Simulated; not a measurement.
# ErSi2Gd2, r2SCAN: a self-consistent calculation at fixed positions

Program: an electronic-structure code (development build), plane waves with its own PAW datasets. The cell is a known structure type with other elements put in, then strained and with its atoms displaced. It was generated, and needn't be a real material.

## Input

Lengths are in Å, energies in eV and positions fractional. Keys for the starting density, mixing and convergence are left out.

```yaml
crystal:
  lattice:
    - [-0.028182, 4.604437, -0.034146]
    - [4.599878, -0.028182, -0.0147]
    - [2.30304, 2.32806, -5.43426]
  atoms:
    - { symbol: Er, position: [0.997902, 0.964, 0.043386] }
    - { symbol: Si, position: [0.373122, 0.345789, 0.323224] }
    - { symbol: Si, position: [0.631456, 0.5931, 0.765442] }
    - { symbol: Gd, position: [0.791307, 0.261553, 0.487208] }
    - { symbol: Gd, position: [0.29341, 0.762906, 0.448957] }
kpoints:
  mp_grid: { grid: [4, 4, 4], shift: [0.0, 0.0, 0.0] }
magnetization:
  spin_polarized: false
scf:
  occupations: { method: gaussian, width: 0.2625 }
  lower_state_search: standard
hamiltonian:
  pseudopotentials: { kind: paw }
  xc: r2scan
basis:
  ecutwfc: 500
```

## Result

- Free energy: -32048.9930 eV per cell, -6409.7986 eV per atom (its zero depends on the PAW datasets)
- Energy extrapolated to zero smearing: -32048.6791 eV per cell
- Valence electrons: 66
- k-points at the start of the run: 36
- Spin: not polarised

Electrons near each atom are the smooth valence density's integral over a sphere (radii in Å: Er 1.40, Si 1.40, Gd 1.40). The spheres may overlap, only waves up to 11 Å⁻¹ are summed, and the values aren't ionic charges.

| Atom | Electrons |
|---|---|
| Er 1 | 19.92 |
| Si 2 | 4.02 |
| Si 3 | 3.25 |
| Gd 4 | 16.32 |
| Gd 5 | 16.39 |

Long-wave Fourier components of the smooth valence density, as its integral over the cell times exp(-iG·r), in electrons:

| h k l | d, Å | Re | Im |
|---|---|---|---|
| 0 0 1 | 5.409 | -11.9 | -10.7 |
| 1 0 1 | 4.259 | 11.3 | -3.46 |
| 0 1 1 | 4.243 | 18.0 | -0.17 |
| 0 1 0 | 4.223 | 13.8 | 3.25 |
| 1 0 0 | 4.214 | 14.1 | 0.30 |
| 1 -1 0 | 3.274 | -4.42 | 0.45 |
| 1 1 1 | 3.234 | -4.13 | 2.37 |
| 1 0 2 | 2.860 | 18.3 | -7.47 |
| 0 1 2 | 2.847 | 10.6 | -6.52 |
| 0 1 -1 | 2.829 | 11.3 | 8.04 |
| 1 0 -1 | 2.819 | 17.2 | 3.19 |
| 1 -1 1 | 2.808 | 31.6 | -6.24 |
| 1 1 2 | 2.794 | 31.7 | -2.91 |
| 1 -1 -1 | 2.794 | 31.5 | -6.53 |

This state isn't known to be the ground state.
